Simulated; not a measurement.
# SnZrPt, PBE: a self-consistent calculation at fixed positions

Program: an electronic-structure code (development build), plane waves with its own PAW datasets. The cell is a known structure type with other elements put in, then strained and with its atoms displaced. It was generated, and needn't be a real material.

## Input

Lengths are in Å, energies in eV and positions fractional. Keys for the starting density, mixing and convergence are left out.

```yaml
crystal:
  lattice:
    - [-0.052053, 3.290502, 3.206785]
    - [3.136037, -0.01312, 3.167853]
    - [3.146306, 3.261839, -0.02339]
  atoms:
    - { symbol: Sn, position: [0.538074, 0.483215, 0.480974] }
    - { symbol: Zr, position: [0.962048, 0.00847, 0.0489] }
    - { symbol: Pt, position: [0.220014, 0.281627, 0.277535] }
kpoints:
  mp_grid: { grid: [5, 5, 5], shift: [0.0, 0.0, 0.0] }
magnetization:
  spin_polarized: false
scf:
  occupations: { method: fermi_dirac }
  lower_state_search: "off"
hamiltonian:
  pseudopotentials: { kind: paw }
  xc: pbe
basis:
  ecutwfc: 420
```

## Result

- Free energy: -22733.6239 eV per cell, -7577.8746 eV per atom (its zero depends on the PAW datasets)
- Energy extrapolated to zero smearing: -22733.6230 eV per cell
- Valence electrons: 44
- k-points at the start of the run: 63
- Spin: not polarised

Electrons near each atom are the smooth valence density's integral over a sphere (radii in Å: Sn 1.40, Zr 1.40, Pt 1.40). The spheres may overlap, only waves up to 11 Å⁻¹ are summed, and the values aren't ionic charges.

| Atom | Electrons |
|---|---|
| Sn 1 | 12.45 |
| Zr 2 | 10.03 |
| Pt 3 | 17.21 |

Long-wave Fourier components of the smooth valence density, as the integral over the cell of the density times exp(-iG·r), in electrons:

| h k l | d, Å | Re | Im |
|---|---|---|---|
| 1 0 0 | 3.759 | 0.20 | -8.69 |
| 0 0 1 | 3.715 | -4.78 | -16.0 |
| 0 1 0 | 3.698 | -4.80 | -14.0 |
| 1 1 1 | 3.678 | -0.01 | 11.8 |
| 1 0 1 | 3.283 | 3.45 | -1.69 |
| 1 1 0 | 3.199 | 3.22 | 0.14 |
| 0 1 1 | 3.167 | 3.52 | 3.82 |
| 2 1 1 | 2.296 | 17.9 | -1.02 |
| 1 -1 0 | 2.294 | 16.9 | 2.06 |
| 0 1 -1 | 2.286 | 17.9 | 0.72 |
| 1 0 -1 | 2.273 | 16.3 | 2.67 |
| 1 1 2 | 2.264 | 16.9 | -3.70 |
| 1 2 1 | 2.229 | 16.7 | -2.93 |
| 2 0 1 | 1.981 | -3.00 | 8.33 |

This state isn't known to be the ground state.
